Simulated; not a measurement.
# K4HgP2, HSE06: a self-consistent calculation at fixed positions

Program: an electronic-structure code (development build), plane waves with its own PAW datasets. The cell is strained, with displaced atoms. It was generated, and needn't be a real material.

## Input

Lengths are in Å, energies in eV and positions fractional. Keys for the starting density, mixing and convergence are left out.

```yaml
crystal:
  lattice:
    - [2.812959, 4.892674, -0.069939]
    - [-2.818383, 4.895805, -0.062062]
    - [-0.010683, -3.383668, 9.116403]
  atoms:
    - { symbol: K, position: [0.322086, 0.424709, 0.158898] }
    - { symbol: K, position: [0.569107, 0.627179, 0.83441] }
    - { symbol: Hg, position: [0.014858, 0.00333, 0.003535] }
    - { symbol: P, position: [0.015604, 0.086102, 0.255614] }
    - { symbol: P, position: [0.893279, 0.883981, 0.700928] }
    - { symbol: K, position: [0.2419, 0.193247, 0.63221] }
    - { symbol: K, position: [0.821452, 0.812948, 0.372331] }
kpoints:
  mp_grid: { grid: [3, 3, 1], shift: [0, 0, 0] }
magnetization:
  spin_polarized: false
scf:
  occupations: { method: gaussian, width: 0.1475 }
hamiltonian:
  pseudopotentials: { kind: paw }
  xc: hse06
basis:
  ecutwfc: 420
```

## Result

The hybrid ran on the mesh above. Its free energy and density were then corrected to a 4×4×2 mesh, by adding the change that a PBE run showed between the two meshes.

- Free energy: -21485.6266 eV per cell, -3069.3752 eV per atom (its zero depends on the PAW datasets)
- Valence electrons: 66
- k-points at the start of the run: 5
- Spin: not polarised

Electrons near each atom are the smooth valence density's integral over a sphere (radii in Å: K 1.40, Hg 1.40, P 1.39). The spheres may overlap, only waves up to 11 Å⁻¹ are summed, and the values aren't ionic charges.

| Atom | Electrons |
|---|---|
| K 1 | 7.85 |
| K 2 | 7.84 |
| Hg 3 | 18.67 |
| P 4 | 4.45 |
| P 5 | 4.25 |
| K 6 | 7.85 |
| K 7 | 7.87 |

Long-wave Fourier components of the smooth valence density, as its integral over the cell times exp(-iG·r), in electrons:

| h k l | d, Å | Re | Im |
|---|---|---|---|
| 0 0 1 | 9.070 | 14.6 | -0.24 |
| 1 1 -1 | 4.838 | 13.2 | -2.20 |
| 0 1 0 | 4.797 | 16.5 | 1.92 |
| 1 0 0 | 4.789 | 17.0 | -3.54 |
| 1 0 -1 | 4.615 | 8.88 | 2.14 |
| 0 1 -1 | 4.612 | 7.96 | -0.25 |
| 1 1 0 | 4.565 | 10.9 | 2.20 |
| 0 0 2 | 4.535 | 2.61 | -2.81 |
| 1 1 -2 | 4.024 | 6.37 | -4.68 |
| 0 1 1 | 3.947 | 4.81 | -0.17 |
| 1 0 1 | 3.935 | 7.35 | -8.60 |
| 1 0 -2 | 3.661 | 30.8 | 0.58 |
| 0 1 -2 | 3.655 | 30.4 | -0.80 |
| 1 1 1 | 3.591 | 31.7 | -4.73 |

This state isn't known to be the ground state.
